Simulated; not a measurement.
# Ge4Au4Lu4, r2SCAN: a self-consistent calculation at fixed positions

Program: an electronic-structure code (development build), plane waves with its own PAW datasets. The cell is a crystal's, with a point defect. It was generated, and needn't be a real material.

## Input

Lengths are in Å, energies in eV and positions fractional. Keys for the starting density, mixing and convergence are left out.

```yaml
crystal:
  lattice:
    - [6.585267, 3.819858, 0.019702]
    - [-2.22496, 3.871597, 0.003322]
    - [0.013309, 0.013918, 7.151523]
  atoms:
    - { symbol: Ge, position: [0.149649, 0.500719, 0.286029] }
    - { symbol: Ge, position: [0.665612, 0.989221, 0.292686] }
    - { symbol: Ge, position: [0.34057, 0.989137, 0.801225] }
    - { symbol: Ge, position: [0.836316, 0.497519, 0.79158] }
    - { symbol: Au, position: [0.990121, 0.004015, 0.99731] }
    - { symbol: Lu, position: [0.494284, 0.496185, 0.007032] }
    - { symbol: Lu, position: [0.012838, 0.998245, 0.494705] }
    - { symbol: Lu, position: [0.501612, 0.494033, 0.49449] }
    - { symbol: Au, position: [0.18167, 0.494775, 0.703346] }
    - { symbol: Au, position: [0.662338, 0.015366, 0.691902] }
    - { symbol: Au, position: [0.327952, 0.99796, 0.184289] }
    - { symbol: Lu, position: [0.829875, 0.495612, 0.186766] }
kpoints:
  mp_grid: { grid: [3, 4, 3], shift: [0.5, 0.0, 0.5] }
magnetization:
  spin_polarized: false
scf:
  occupations: { method: fermi_dirac }
  lower_state_search: "off"
hamiltonian:
  pseudopotentials: { kind: paw }
  xc: r2scan
basis:
  ecutwfc: 500
```

## Result

- Free energy: -128846.1928 eV per cell, -10737.1827 eV per atom (its zero depends on the PAW datasets)
- Energy extrapolated to zero smearing: -128846.1302 eV per cell
- Valence electrons: 232
- k-points at the start of the run: 19
- Spin: not polarised

Electrons near each atom are the smooth valence density's integral over a sphere (radii in Å: Ge 1.40, Au 1.40, Lu 1.40). The spheres may overlap, only waves up to 11 Å⁻¹ are summed, and the values aren't ionic charges.

| Atom | Electrons |
|---|---|
| Ge 1 | 13.17 |
| Ge 2 | 13.23 |
| Ge 3 | 13.10 |
| Ge 4 | 13.03 |
| Au 5 | 17.81 |
| Lu 6 | 22.90 |
| Lu 7 | 22.81 |
| Lu 8 | 22.85 |
| Au 9 | 18.03 |
| Au 10 | 18.04 |
| Au 11 | 17.99 |
| Lu 12 | 23.25 |

Long-wave Fourier components of the smooth valence density, as the integral over the cell of the density times exp(-iG·r), in electrons:

| h k l | d, Å | Re | Im |
|---|---|---|---|
| 1 0 0 | 7.613 | -3.90 | 3.46 |
| 0 0 1 | 7.151 | 0.15 | -6.98 |
| 1 0 1 | 5.226 | 2.07 | -2.43 |
| 1 0 -1 | 5.199 | -9.56 | 5.74 |
| 0 1 0 | 4.465 | -11.0 | -2.30 |
| 1 1 0 | 3.858 | 20.9 | -4.83 |
| 1 -1 0 | 3.845 | 17.8 | -5.62 |
| 2 0 0 | 3.806 | 19.5 | 4.13 |
| 0 1 1 | 3.790 | -6.41 | 5.89 |
| 0 1 -1 | 3.785 | -9.54 | -5.57 |
| 0 0 2 | 3.576 | -10.2 | -16.7 |
| 1 1 1 | 3.401 | -21.1 | -23.2 |
| 1 1 -1 | 3.390 | 6.51 | -27.8 |
| 1 -1 1 | 3.388 | -20.6 | -23.5 |

This state isn't known to be the ground state.
